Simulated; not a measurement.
# CdCrF6, LDA with spin-orbit coupling: a self-consistent calculation at fixed positions

Program: an electronic-structure code (development build), plane waves with its own PAW datasets. The cell is strained, with displaced atoms. It was generated, and needn't be a real material.

## Input

Lengths are in Å, energies in eV and positions fractional. Keys for the starting density, mixing and convergence are left out.

```yaml
crystal:
  lattice:
    - [2.495016, 4.342199, -0.070437]
    - [-2.461734, 4.322984, -0.051941]
    - [-0.027976, -2.952886, 4.534517]
  atoms:
    - { symbol: Cd, position: [0.517331, 0.534633, 0.490586] }
    - { symbol: Cr, position: [0.022594, 0.98675, 0.016759] }
    - { symbol: F, position: [0.209313, 0.650878, 0.771735] }
    - { symbol: F, position: [0.881185, 0.30582, 0.83706] }
    - { symbol: F, position: [0.647716, 0.91344, 0.775654] }
    - { symbol: F, position: [0.734613, 0.388228, 0.223548] }
    - { symbol: F, position: [0.097453, 0.753786, 0.249427] }
    - { symbol: F, position: [0.409032, 0.073946, 0.24578] }
kpoints:
  mp_grid: { grid: [5, 5, 4], shift: [0.5, 0.0, 0.5] }
magnetization:
  noncollinear: true
  spin_orbit: true
scf:
  occupations: { method: fermi_dirac }
hamiltonian:
  pseudopotentials: { kind: paw_fr }
  xc: lda
basis:
  ecutwfc: 420
```

## Result

- Free energy: -16205.6273 eV per cell, -2025.7034 eV per atom (its zero depends on the PAW datasets)
- Energy extrapolated to zero smearing: -16205.4510 eV per cell
- Valence electrons: 76
- k-points at the start of the run: 50
- Spin: spinor wavefunctions, with every site's spin moment under 0.01 μB

Electrons near each atom are the smooth valence density's integral over a sphere (radii in Å: Cd 1.40, Cr 1.40, F 0.96). The spheres may overlap, only waves up to 11 Å⁻¹ are summed, and the values aren't ionic charges.

| Atom | Electrons |
|---|---|
| Cd 1 | 19.42 |
| Cr 2 | 15.13 |
| F 3 | 6.71 |
| F 4 | 6.67 |
| F 5 | 6.77 |
| F 6 | 6.77 |
| F 7 | 6.74 |
| F 8 | 6.67 |

Long-wave Fourier components of the smooth valence density, as its integral over the cell times exp(-iG·r), in electrons:

| h k l | d, Å | Re | Im |
|---|---|---|---|
| 0 0 1 | 4.492 | 1.20 | -3.13 |
| 1 1 -1 | 4.158 | -0.42 | 5.37 |
| 1 0 0 | 4.086 | -3.39 | 2.68 |
| 0 1 0 | 4.077 | -4.17 | 6.03 |
| 1 0 -1 | 3.669 | 29.9 | -2.34 |
| 0 1 -1 | 3.631 | 26.4 | -3.51 |
| 1 1 0 | 3.597 | 26.5 | -4.09 |
| 1 1 -2 | 2.697 | 17.3 | -7.88 |
| 0 1 1 | 2.639 | 16.4 | -5.10 |
| 1 0 1 | 2.630 | 19.0 | 1.87 |
| 2 1 -1 | 2.503 | 5.39 | -5.66 |
| 1 2 -1 | 2.487 | 7.15 | -5.17 |
| 1 -1 0 | 2.478 | 2.30 | -3.96 |
| 1 0 -2 | 2.308 | -1.34 | 0.36 |

A later search on this cell and these settings reached a lower state, so the state above isn't the ground state.
